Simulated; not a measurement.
# Sr2CuB6W, a composed functional: a self-consistent calculation at fixed positions

Program: an electronic-structure code (development build), plane waves with its own PAW datasets. The cell is a known structure type with other elements put in, at an estimated volume. It was generated, and needn't be a real material.

## Input

Lengths are in Å, energies in eV and positions fractional. Keys for the starting density, mixing and convergence are left out.

```yaml
crystal:
  lattice:
    - [0.0, 5.401292, 0.0]
    - [5.401292, 0.0, 0.0]
    - [2.700646, 2.700646, -4.186275]
  atoms:
    - { symbol: Sr, position: [0.75, 0.25, 0.5] }
    - { symbol: Sr, position: [0.25, 0.75, 0.5] }
    - { symbol: Cu, position: [0.0, 0.0, 0.0] }
    - { symbol: B, position: [0.276, 0.276, 0.448] }
    - { symbol: B, position: [0.724, 0.724, 0.552] }
    - { symbol: W, position: [0.5, 0.5, 0.0] }
    - { symbol: B, position: [0.213, 0.289, 0.0] }
    - { symbol: B, position: [0.289, 0.787, 0.0] }
    - { symbol: B, position: [0.787, 0.711, 0.0] }
    - { symbol: B, position: [0.711, 0.213, 0.0] }
kpoints:
  mp_grid: { grid: [2, 2, 3], shift: [0, 0, 0] }
magnetization:
  spin_polarized: false
scf:
  occupations: { method: methfessel_paxton, width: 0.016 }
hamiltonian:
  pseudopotentials: { kind: paw }
  xc:
    exchange: pbe
    correlation: pbe
    exx: { coeff: 0.316, omega: 0.312 }
basis:
  ecutwfc: 420
```

## Result

The hybrid ran on the mesh above. Its free energy and density were then corrected to a 4×4×4 mesh, by adding the change that a PBE run showed between the two meshes.

- Free energy: -25028.1466 eV per cell, -2502.8147 eV per atom (its zero depends on the PAW datasets)
- Valence electrons: 71
- k-points at the start of the run: 8
- Spin: not polarised

Electrons near each atom are the smooth valence density's integral over a sphere (radii in Å: Sr 1.40, Cu 1.40, B 1.15, W 1.40). The spheres may overlap, only waves up to 11 Å⁻¹ are summed, and the values aren't ionic charges.

| Atom | Electrons |
|---|---|
| Sr 1 | 8.35 |
| Sr 2 | 8.35 |
| Cu 3 | 19.73 |
| B 4 | 2.91 |
| B 5 | 2.91 |
| W 6 | 14.31 |
| B 7 | 2.95 |
| B 8 | 2.95 |
| B 9 | 2.95 |
| B 10 | 2.95 |

Long-wave Fourier components of the smooth valence density, as its integral over the cell times exp(-iG·r), in electrons:

| h k l | d, Å | Re | Im |
|---|---|---|---|
| 0 1 0 | 4.539 | 5.47 | 0.00 |
| 0 1 1 | 4.539 | 5.47 | 0.00 |
| 1 0 0 | 4.539 | 5.47 | 0.00 |
| 1 0 1 | 4.539 | 5.47 | 0.00 |
| 0 0 1 | 4.186 | 17.6 | 0.00 |
| 1 1 1 | 3.819 | 16.5 | 0.00 |
| 1 -1 0 | 3.819 | 16.5 | 0.00 |
| 1 1 0 | 2.821 | 27.2 | 0.00 |
| 1 1 2 | 2.821 | 27.2 | 0.00 |
| 1 -1 1 | 2.821 | 27.2 | 0.00 |
| 1 -1 -1 | 2.821 | 27.2 | 0.00 |
| 0 2 1 | 2.701 | 26.8 | 0.00 |
| 2 0 1 | 2.701 | 26.8 | 0.00 |
| 0 1 2 | 2.479 | 8.35 | 0.00 |

This state isn't known to be the ground state.
